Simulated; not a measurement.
# Li4O8Fe4, a composed functional: a self-consistent calculation at fixed positions

Program: an electronic-structure code (development build), plane waves with its own PAW datasets. The cell is a known structure type with other elements put in, at an estimated volume. It was generated, and needn't be a real material.

## Input

Lengths are in Å, energies in eV and positions fractional. Keys for the starting density, mixing and convergence are left out.

```yaml
crystal:
  lattice:
    - [5.1321875, 0.0, 0.0]
    - [0.0, 6.05683727, 0.0]
    - [0.0, 0.0, 4.76118557]
  atoms:
    - { symbol: Li, position: [0.418, 0.128, 0.51] }
    - { symbol: Li, position: [0.582, 0.872, 0.01] }
    - { symbol: Li, position: [0.082, 0.628, 0.01] }
    - { symbol: Li, position: [0.918, 0.372, 0.51] }
    - { symbol: O, position: [0.0682, 0.1117, 0.3695] }
    - { symbol: O, position: [0.9318, 0.8883, 0.8695] }
    - { symbol: O, position: [0.4318, 0.6117, 0.8695] }
    - { symbol: O, position: [0.5682, 0.3883, 0.3695] }
    - { symbol: Fe, position: [0.08226, 0.12627, 0.0] }
    - { symbol: Fe, position: [0.91774, 0.87373, 0.5] }
    - { symbol: Fe, position: [0.41774, 0.62627, 0.5] }
    - { symbol: Fe, position: [0.58226, 0.37373, 0.0] }
    - { symbol: O, position: [0.4069, 0.1376, 0.8937] }
    - { symbol: O, position: [0.5931, 0.8624, 0.3937] }
    - { symbol: O, position: [0.0931, 0.6376, 0.3937] }
    - { symbol: O, position: [0.9069, 0.3624, 0.8937] }
kpoints:
  mp_grid: { grid: [4, 3, 4], shift: [0.5, 0.0, 0.5] }
magnetization:
  spin_polarized: false
scf:
  occupations: { method: fermi_dirac }
  lower_state_search: "off"
hamiltonian:
  pseudopotentials: { kind: paw }
  xc:
    exchange: { pbe: { weight: 1.0, kappa: 1.137, mu: 0.2647 } }
    correlation: pbe
basis:
  ecutwfc: 420
```

## Result

- Free energy: -23404.3706 eV per cell, -1462.7732 eV per atom (its zero depends on the PAW datasets)
- Energy extrapolated to zero smearing: -23404.2008 eV per cell
- Valence electrons: 124
- k-points at the start of the run: 8
- Spin: not polarised

Electrons near each atom are the smooth valence density's integral over a sphere (radii in Å: Li 1.40, O 0.95, Fe 1.40). The spheres may overlap, only waves up to 11 Å⁻¹ are summed, and the values aren't ionic charges.

| Atom | Electrons |
|---|---|
| Li 1 | 4.21 |
| Li 2 | 4.21 |
| Li 3 | 4.21 |
| Li 4 | 4.21 |
| O 5 | 5.84 |
| O 6 | 5.84 |
| O 7 | 5.84 |
| O 8 | 5.84 |
| Fe 9 | 17.74 |
| Fe 10 | 17.74 |
| Fe 11 | 17.74 |
| Fe 12 | 17.74 |
| O 13 | 5.84 |
| O 14 | 5.84 |
| O 15 | 5.84 |
| O 16 | 5.84 |

Long-wave Fourier components of the smooth valence density, as the integral over the cell of the density times exp(-iG·r), in electrons:

| h k l | d, Å | Re | Im |
|---|---|---|---|
| 1 1 0 | 3.916 | 29.1 | 0.00 |
| 1 -1 0 | 3.916 | 29.1 | 0.00 |
| 0 1 1 | 3.743 | 0.32 | -32.9 |
| 0 1 -1 | 3.743 | -0.32 | -32.9 |
| 0 2 0 | 3.028 | -0.87 | 0.00 |
| 1 1 1 | 3.024 | -0.03 | -14.3 |
| 1 1 -1 | 3.024 | 0.03 | -14.3 |
| 1 -1 1 | 3.024 | -0.03 | -14.3 |
| 1 -1 -1 | 3.024 | 0.03 | -14.3 |
| 1 2 0 | 2.608 | -39.7 | 0.00 |
| 1 -2 0 | 2.608 | 39.7 | 0.00 |
| 2 0 0 | 2.566 | 41.5 | 0.00 |
| 0 0 2 | 2.381 | 48.2 | 28.8 |
| 2 1 0 | 2.363 | -16.5 | 0.00 |

This state isn't known to be the ground state. Spin polarisation was switched off, and a magnetic state may lie much lower.
